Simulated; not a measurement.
# Pt16Gd8Sn8, PBE: a self-consistent calculation at fixed positions

Program: an electronic-structure code (development build), plane waves with its own PAW datasets. The cell is a slab in vacuum. It was generated, and needn't be a real material.

## Input

Lengths are in Å, energies in eV and positions fractional. Keys for the starting density, mixing and convergence are left out.

```yaml
crystal:
  lattice:
    - [4.623753, 0.0, 0.0]
    - [0.04712, -9.254615, 0.0]
    - [0.0, 0.0, 23.216298]
  atoms:
    - { symbol: Pt, position: [0.610029, 0.581587, 0.093946] }
    - { symbol: Pt, position: [0.127184, 0.597061, 0.2539] }
    - { symbol: Pt, position: [0.568845, 0.579361, 0.432841] }
    - { symbol: Pt, position: [0.102153, 0.59455, 0.59071] }
    - { symbol: Pt, position: [0.087592, 0.075266, 0.159077] }
    - { symbol: Pt, position: [0.592151, 0.095093, 0.322074] }
    - { symbol: Pt, position: [0.029598, 0.08793, 0.477574] }
    - { symbol: Pt, position: [0.59884, 0.092907, 0.650157] }
    - { symbol: Pt, position: [0.648564, 0.899372, 0.082088] }
    - { symbol: Pt, position: [0.09969, 0.930263, 0.265151] }
    - { symbol: Pt, position: [0.572633, 0.920798, 0.429298] }
    - { symbol: Pt, position: [0.090957, 0.923317, 0.600587] }
    - { symbol: Pt, position: [0.074981, 0.433316, 0.149026] }
    - { symbol: Pt, position: [0.566238, 0.41909, 0.309958] }
    - { symbol: Pt, position: [0.115586, 0.411654, 0.482896] }
    - { symbol: Pt, position: [0.542666, 0.416231, 0.668957] }
    - { symbol: Gd, position: [0.631401, 0.271178, 0.091162] }
    - { symbol: Gd, position: [0.072239, 0.276274, 0.260094] }
    - { symbol: Gd, position: [0.533619, 0.2464, 0.439635] }
    - { symbol: Gd, position: [0.083572, 0.265874, 0.596446] }
    - { symbol: Gd, position: [0.116942, 0.736158, 0.141372] }
    - { symbol: Gd, position: [0.607675, 0.746553, 0.318664] }
    - { symbol: Gd, position: [0.095681, 0.755698, 0.486305] }
    - { symbol: Gd, position: [0.641516, 0.77995, 0.66202] }
    - { symbol: Sn, position: [0.123395, 0.009258, 0.018699] }
    - { symbol: Sn, position: [0.584704, 0.985672, 0.198573] }
    - { symbol: Sn, position: [0.080551, 0.99523, 0.376853] }
    - { symbol: Sn, position: [0.606924, 0.004415, 0.531469] }
    - { symbol: Sn, position: [0.104283, 0.512108, 0.036821] }
    - { symbol: Sn, position: [0.570718, 0.492093, 0.216076] }
    - { symbol: Sn, position: [0.111333, 0.512703, 0.367892] }
    - { symbol: Sn, position: [0.579723, 0.497538, 0.556053] }
kpoints:
  mp_grid: { grid: [4, 2, 1], shift: [0.0, 0.0, 0.0] }
magnetization:
  spin_polarized: false
scf:
  occupations: { method: fermi_dirac, width: 0.1364 }
  lower_state_search: "off"
hamiltonian:
  pseudopotentials: { kind: paw }
  xc: pbe
basis:
  ecutwfc: 420
```

## Result

- Free energy: -323183.3607 eV per cell, -10099.4800 eV per atom (its zero depends on the PAW datasets)
- Energy extrapolated to zero smearing: -323178.1056 eV per cell
- Valence electrons: 544
- k-points at the start of the run: 6
- Spin: not polarised

Electrons near each atom are the smooth valence density's integral over a sphere (radii in Å: Pt 1.40, Gd 1.40, Sn 1.40). The spheres may overlap, only waves up to 11 Å⁻¹ are summed, and the values aren't ionic charges.

| Atom | Electrons |
|---|---|
| Pt 1 | 17.01 |
| Pt 2 | 17.17 |
| Pt 3 | 16.95 |
| Pt 4 | 17.02 |
| Pt 5 | 16.97 |
| Pt 6 | 16.91 |
| Pt 7 | 17.23 |
| Pt 8 | 16.82 |
| Pt 9 | 16.82 |
| Pt 10 | 16.96 |
| Pt 11 | 17.16 |
| Pt 12 | 16.88 |
| Pt 13 | 17.08 |
| Pt 14 | 17.28 |
| Pt 15 | 17.00 |
| Pt 16 | 16.76 |
| Gd 17 | 15.80 |
| Gd 18 | 15.91 |
| Gd 19 | 15.98 |
| Gd 20 | 15.81 |
| Gd 21 | 15.92 |
| Gd 22 | 15.85 |
| Gd 23 | 15.87 |
| Gd 24 | 15.79 |
| Sn 25 | 12.03 |
| Sn 26 | 12.34 |
| Sn 27 | 12.51 |
| Sn 28 | 12.50 |
| Sn 29 | 12.25 |
| Sn 30 | 12.76 |
| Sn 31 | 12.36 |
| Sn 32 | 12.39 |

Long-wave Fourier components of the smooth valence density, as the integral over the cell of the density times exp(-iG·r), in electrons:

| h k l | d, Å | Re | Im |
|---|---|---|---|
| 0 0 1 | 23.216 | -134 | -170 |
| 0 0 2 | 11.608 | 26.4 | -106 |
| 0 1 0 | 9.255 | -4.72 | 2.25 |
| 0 1 1 | 8.597 | -4.16 | 14.0 |
| 0 1 -1 | 8.597 | -11.0 | -0.84 |
| 0 0 3 | 7.739 | 7.47 | -3.77 |
| 0 1 2 | 7.236 | 12.2 | 12.0 |
| 0 1 -2 | 7.236 | 5.55 | -8.62 |
| 0 1 3 | 5.937 | 11.4 | 0.29 |
| 0 1 -3 | 5.937 | -0.34 | 3.58 |
| 0 0 4 | 5.804 | -36.2 | -11.9 |
| 0 1 4 | 4.917 | 5.90 | 6.50 |
| 0 1 -4 | 4.917 | -8.67 | -21.4 |
| 0 0 5 | 4.643 | -32.2 | -70.0 |

This state isn't known to be the ground state. Spin polarisation was switched off, and a magnetic state may lie much lower.
